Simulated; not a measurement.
# Ba6Mg2Ta4O17, r2SCAN: a self-consistent calculation at fixed positions

Program: an electronic-structure code (development build), plane waves with its own PAW datasets. The cell is a crystal's, with a point defect. It was generated, and needn't be a real material.

## Input

Lengths are in Å, energies in eV and positions fractional. Keys for the starting density, mixing and convergence are left out.

```yaml
crystal:
  lattice:
    - [2.957343, 5.113555, -0.159463]
    - [-8.787909, 5.065001, 0.086004]
    - [-0.150791, -0.139166, 7.044261]
  atoms:
    - { symbol: Ba, position: [0.483177, 0.175181, 0.664302] }
    - { symbol: Ba, position: [0.003616, 0.663773, 0.662474] }
    - { symbol: Ba, position: [0.002129, 0.335872, 0.324666] }
    - { symbol: Ba, position: [0.502456, 0.831584, 0.331028] }
    - { symbol: Ba, position: [0.008421, 0.005964, 0.996215] }
    - { symbol: Ba, position: [0.507253, 0.50498, 0.003312] }
    - { symbol: Mg, position: [0.999787, 0.991179, 0.494368] }
    - { symbol: Mg, position: [0.503816, 0.499964, 0.49282] }
    - { symbol: Ta, position: [0.498629, 0.163666, 0.171424] }
    - { symbol: Ta, position: [0.006316, 0.665746, 0.166137] }
    - { symbol: Ta, position: [0.992543, 0.337334, 0.8273] }
    - { symbol: Ta, position: [0.505776, 0.836038, 0.821255] }
    - { symbol: O, position: [0.759004, 0.256972, 0.999027] }
    - { symbol: O, position: [0.248854, 0.746361, 0.989158] }
    - { symbol: O, position: [0.759538, 0.747586, 0.994326] }
    - { symbol: O, position: [0.494862, 0.000322, 0.997789] }
    - { symbol: O, position: [0.00144, 0.496701, 0.999035] }
    - { symbol: O, position: [0.252374, 0.09287, 0.329195] }
    - { symbol: O, position: [0.748749, 0.581859, 0.318311] }
    - { symbol: O, position: [0.743034, 0.077236, 0.331368] }
    - { symbol: O, position: [0.237029, 0.587704, 0.316434] }
    - { symbol: O, position: [0.499486, 0.321732, 0.323067] }
    - { symbol: O, position: [0.011157, 0.8248, 0.334494] }
    - { symbol: O, position: [0.761579, 0.418325, 0.676545] }
    - { symbol: O, position: [0.256924, 0.908983, 0.674158] }
    - { symbol: O, position: [0.249396, 0.414131, 0.670684] }
    - { symbol: O, position: [0.743482, 0.915638, 0.697239] }
    - { symbol: O, position: [0.996579, 0.167644, 0.669211] }
    - { symbol: O, position: [0.506507, 0.666983, 0.679968] }
kpoints:
  mp_grid: { grid: [3, 2, 3], shift: [0.0, 0.0, 0.5] }
magnetization:
  spin_polarized: false
scf:
  occupations: { method: fermi_dirac }
  lower_state_search: "off"
hamiltonian:
  pseudopotentials: { kind: paw }
  xc: r2scan
basis:
  ecutwfc: 500
```

## Result

- Free energy: -89129.3390 eV per cell, -3073.4255 eV per atom (its zero depends on the PAW datasets)
- Energy extrapolated to zero smearing: -89129.3304 eV per cell
- Valence electrons: 234
- k-points at the start of the run: 10
- Spin: not polarised

Electrons near each atom are the smooth valence density's integral over a sphere (radii in Å: Ba 1.40, Mg 1.40, Ta 1.40, O 0.95). The spheres may overlap, only waves up to 11 Å⁻¹ are summed, and the values aren't ionic charges.

| Atom | Electrons |
|---|---|
| Ba 1 | 7.39 |
| Ba 2 | 7.38 |
| Ba 3 | 7.39 |
| Ba 4 | 7.37 |
| Ba 5 | 7.39 |
| Ba 6 | 7.40 |
| Mg 7 | 9.44 |
| Mg 8 | 9.36 |
| Ta 9 | 11.49 |
| Ta 10 | 11.77 |
| Ta 11 | 11.61 |
| Ta 12 | 11.90 |
| O 13 | 5.74 |
| O 14 | 5.75 |
| O 15 | 5.80 |
| O 16 | 5.77 |
| O 17 | 5.79 |
| O 18 | 5.72 |
| O 19 | 5.72 |
| O 20 | 5.74 |
| O 21 | 5.82 |
| O 22 | 5.75 |
| O 23 | 5.74 |
| O 24 | 5.80 |
| O 25 | 5.79 |
| O 26 | 5.70 |
| O 27 | 5.79 |
| O 28 | 5.69 |
| O 29 | 5.74 |

Long-wave Fourier components of the smooth valence density, as its integral over the cell times exp(-iG·r), in electrons:

| h k l | d, Å | Re | Im |
|---|---|---|---|
| 0 1 0 | 10.142 | -1.30 | 6.27 |
| 0 0 1 | 7.036 | 0.66 | 0.42 |
| 1 0 0 | 5.900 | 0.78 | 4.79 |
| 0 1 1 | 5.828 | -2.00 | 5.95 |
| 0 1 -1 | 5.735 | 0.25 | 4.81 |
| 1 -1 0 | 5.102 | -9.75 | -1.61 |
| 1 1 0 | 5.098 | 0.25 | -0.85 |
| 0 2 0 | 5.071 | 1.51 | 0.08 |
| 1 0 -1 | 4.648 | 1.87 | 6.06 |
| 1 0 1 | 4.404 | -0.59 | 6.00 |
| 1 -1 -1 | 4.245 | -1.08 | 0.84 |
| 1 1 -1 | 4.207 | -44.4 | -0.55 |
| 0 2 1 | 4.147 | -44.1 | -1.50 |
| 0 2 -1 | 4.081 | 12.1 | -0.59 |

This state isn't known to be the ground state.
